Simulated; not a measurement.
# Bi4I4Re4, PBE with spin-orbit coupling: a self-consistent calculation at fixed positions

Program: an electronic-structure code (development build), plane waves with its own PAW datasets. The cell is a known structure type with other elements put in, at an estimated volume. It was generated, and needn't be a real material.

## Input

Lengths are in Å, energies in eV and positions fractional. Keys for the starting density, mixing and convergence are left out.

```yaml
crystal:
  lattice:
    - [8.254918, 0.0, 0.0]
    - [0.0, 4.006104, 0.0]
    - [0.0, 0.0, 10.036854]
  atoms:
    - { symbol: Bi, position: [0.87147, 0.25, 0.37255] }
    - { symbol: Bi, position: [0.62853, 0.75, 0.87255] }
    - { symbol: Bi, position: [0.37147, 0.25, 0.12745] }
    - { symbol: Bi, position: [0.12853, 0.75, 0.62745] }
    - { symbol: I, position: [0.01489, 0.75, 0.17185] }
    - { symbol: I, position: [0.48511, 0.25, 0.67185] }
    - { symbol: I, position: [0.51489, 0.75, 0.32815] }
    - { symbol: I, position: [0.98511, 0.25, 0.82815] }
    - { symbol: Re, position: [0.1694, 0.25, 0.4485] }
    - { symbol: Re, position: [0.3306, 0.75, 0.9485] }
    - { symbol: Re, position: [0.6694, 0.25, 0.0515] }
    - { symbol: Re, position: [0.8306, 0.75, 0.5515] }
kpoints:
  mp_grid: { grid: [2, 5, 2], shift: [0.0, 0.0, 0.0] }
magnetization:
  noncollinear: true
  spin_orbit: true
scf:
  occupations: { method: fermi_dirac }
hamiltonian:
  pseudopotentials: { kind: paw_fr }
  xc: pbe
basis:
  ecutwfc: 420
```

## Result

- Free energy: -123378.1531 eV per cell, -10281.5128 eV per atom (its zero depends on the PAW datasets)
- Energy extrapolated to zero smearing: -123377.9057 eV per cell
- Valence electrons: 188
- k-points at the start of the run: 12
- Spin: spinor wavefunctions, with every site's spin moment under 0.01 μB

Electrons near each atom are the smooth valence density's integral over a sphere (radii in Å: Bi 1.40, I 1.40, Re 1.40). The spheres may overlap, only waves up to 11 Å⁻¹ are summed, and the values aren't ionic charges.

| Atom | Electrons |
|---|---|
| Bi 1 | 13.11 |
| Bi 2 | 13.11 |
| Bi 3 | 13.11 |
| Bi 4 | 13.11 |
| I 5 | 15.05 |
| I 6 | 15.05 |
| I 7 | 15.05 |
| I 8 | 15.05 |
| Re 9 | 13.43 |
| Re 10 | 13.43 |
| Re 11 | 13.43 |
| Re 12 | 13.43 |

Long-wave Fourier components of the smooth valence density, as its integral over the cell times exp(-iG·r), in electrons:

| h k l | d, Å | Re | Im |
|---|---|---|---|
| 1 0 1 | 6.376 | -20.4 | 0.00 |
| 1 0 -1 | 6.376 | -20.4 | 0.00 |
| 0 0 2 | 5.018 | 6.02 | 0.00 |
| 1 0 2 | 4.288 | -11.9 | 0.00 |
| 1 0 -2 | 4.288 | 11.9 | 0.00 |
| 2 0 0 | 4.128 | 25.4 | 0.00 |
| 2 0 1 | 3.817 | 9.25 | 0.00 |
| 2 0 -1 | 3.817 | -9.25 | 0.00 |
| 0 1 1 | 3.721 | 1.56 | 0.00 |
| 0 1 -1 | 3.721 | -1.56 | 0.00 |
| 1 1 1 | 3.392 | 14.5 | 0.00 |
| 1 1 -1 | 3.392 | 14.5 | 0.00 |
| 1 -1 1 | 3.392 | -14.5 | 0.00 |
| 1 -1 -1 | 3.392 | -14.5 | 0.00 |

A later search on this cell and these settings reached a state 13 meV per atom lower, so the state above isn't the ground state.
